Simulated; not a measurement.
# O2NaAu, PBE: a self-consistent calculation at fixed positions

Program: an electronic-structure code (development build), plane waves with its own PAW datasets. The cell is a known structure type with other elements put in, then strained and with its atoms displaced. It was generated, and needn't be a real material.

## Input

Lengths are in Å, energies in eV and positions fractional. Keys for the starting density, mixing and convergence are left out.

```yaml
crystal:
  lattice:
    - [0.02915, 2.952165, -0.024576]
    - [2.799824, -1.447391, 0.080731]
    - [-0.684286, 1.51595, -5.363695]
  atoms:
    - { symbol: O, position: [0.298811, 0.747215, 0.208693] }
    - { symbol: O, position: [0.705466, 0.185274, 0.744] }
    - { symbol: Na, position: [0.433983, 0.435981, 0.495436] }
    - { symbol: Au, position: [0.95329, 0.014756, 0.053358] }
kpoints:
  mp_grid: { grid: [7, 6, 4], shift: [0.5, 0.0, 0.5] }
magnetization:
  spin_polarized: false
scf:
  occupations: { method: gaussian, width: 0.0249 }
  lower_state_search: "off"
hamiltonian:
  pseudopotentials: { kind: paw }
  xc: pbe
basis:
  ecutwfc: 420
```

## Result

- Free energy: -15765.2368 eV per cell, -3941.3092 eV per atom (its zero depends on the PAW datasets)
- Energy extrapolated to zero smearing: -15765.2364 eV per cell
- Valence electrons: 40
- k-points at the start of the run: 84
- Spin: not polarised

Electrons near each atom are the smooth valence density's integral over a sphere (radii in Å: O 0.95, Na 1.40, Au 1.40). The spheres may overlap, only waves up to 11 Å⁻¹ are summed, and the values aren't ionic charges.

| Atom | Electrons |
|---|---|
| O 1 | 5.88 |
| O 2 | 5.52 |
| Na 3 | 8.71 |
| Au 4 | 18.43 |

Long-wave Fourier components of the smooth valence density, as its integral over the cell times exp(-iG·r), in electrons:

| h k l | d, Å | Re | Im |
|---|---|---|---|
| 0 0 1 | 5.332 | 8.29 | -5.15 |
| 0 1 0 | 2.781 | 6.39 | -3.18 |
| 0 0 2 | 2.666 | 6.74 | -8.44 |
| 0 1 -1 | 2.638 | 8.11 | 4.31 |
| 1 0 0 | 2.590 | 1.71 | 0.44 |
| 1 -1 1 | 2.562 | 3.68 | 0.25 |
| 1 0 1 | 2.522 | 7.76 | 1.22 |
| 1 -1 0 | 2.462 | 7.51 | 5.37 |
| 0 1 1 | 2.324 | 19.9 | 1.27 |
| 1 -1 2 | 2.182 | 20.1 | -1.46 |
| 1 0 -1 | 2.175 | 18.0 | 6.01 |
| 0 1 -2 | 2.092 | -1.27 | 2.59 |
| 1 0 2 | 2.060 | 2.49 | -5.05 |
| 1 -1 -1 | 2.009 | -1.18 | 5.20 |

This state isn't known to be the ground state.
